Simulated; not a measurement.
# CoO2H2, RPBE with spin-orbit coupling: a self-consistent calculation at fixed positions

Program: an electronic-structure code (development build), plane waves with its own PAW datasets. The cell is a crystal's, with a point defect. It was generated, and needn't be a real material.

## Input

Lengths are in Å, energies in eV and positions fractional. Keys for the starting density, mixing and convergence are left out.

```yaml
crystal:
  lattice:
    - [3.20055, 0.075051, -0.049959]
    - [-1.535279, 2.741995, 0.023631]
    - [-0.072962, -0.002275, 4.782897]
  atoms:
    - { symbol: Co, position: [0.007161, 0.012112, 0.001863], spin: 3, spin_axis: [0.9996, 0.02344, -0.0156] }
    - { symbol: O, position: [0.325885, 0.634775, 0.219308] }
    - { symbol: H, position: [0.676518, 0.340709, 0.778031] }
    - { symbol: H, position: [0.339844, 0.666134, 0.434575] }
    - { symbol: O, position: [0.664188, 0.318631, 0.572827] }
kpoints:
  mp_grid: { grid: [6, 6, 4], shift: [0.0, 0.5, 0.5] }
magnetization:
  noncollinear: true
  spin_orbit: true
scf:
  occupations: { method: fermi_dirac, width: 0.0234 }
hamiltonian:
  pseudopotentials: { kind: paw_fr }
  xc: rpbe
basis:
  ecutwfc: 420
```

## Result

- Free energy: -6297.8503 eV per cell, -1259.5701 eV per atom (its zero depends on the PAW datasets)
- Energy extrapolated to zero smearing: -6297.8502 eV per cell
- Valence electrons: 31
- k-points at the start of the run: 144
- Spin: spinor wavefunctions
- Total spin moment of the cell: about (-1.3, 2.2, -1.6) μB

Electrons near each atom are the smooth valence density's integral over a sphere (radii in Å: Co 1.39, O 0.95, H 0.66). The spheres may overlap, only waves up to 11 Å⁻¹ are summed, and the values aren't ionic charges. The spin moments are the program's own, under a smooth weight round each atom that overlaps its neighbours', so an atom can show some of a neighbour's spin and they needn't add up to the total.

| Atom | Electrons | Spin moment (x, y, z), μB |
|---|---|---|
| Co 1 | 16.08 | -1.04, 1.77, -1.29 |
| O 2 | 5.76 | -0.17, 0.29, -0.21 |
| H 3 | 1.07 | -0.12, 0.18, -0.14 |
| H 4 | 0.86 | -0.07, 0.12, -0.09 |
| O 5 | 5.70 | -0.08, 0.11, -0.08 |

Long-wave Fourier components of the smooth valence density, as the integral over the cell of the density times exp(-iG·r), in electrons:

| h k l | d, Å | Re | Im |
|---|---|---|---|
| 0 0 1 | 4.781 | 10.2 | -2.62 |
| 1 0 0 | 2.829 | 7.41 | -0.61 |
| 0 1 0 | 2.777 | 6.86 | -1.61 |
| 1 -1 0 | 2.716 | 7.48 | 0.79 |
| 1 0 -1 | 2.464 | 18.0 | -4.32 |
| 1 0 1 | 2.406 | 7.29 | -3.06 |
| 0 1 1 | 2.402 | 16.7 | 3.83 |
| 0 1 -1 | 2.401 | 7.26 | 0.90 |
| 0 0 2 | 2.391 | 9.65 | -4.35 |
| 1 -1 -1 | 2.389 | 7.39 | 3.28 |
| 1 -1 1 | 2.336 | 17.6 | 3.40 |
| 1 0 -2 | 1.851 | 8.38 | 1.58 |
| 1 -1 -2 | 1.818 | 9.90 | -4.02 |
| 0 1 2 | 1.812 | 8.60 | -2.34 |

This state isn't known to be the ground state.
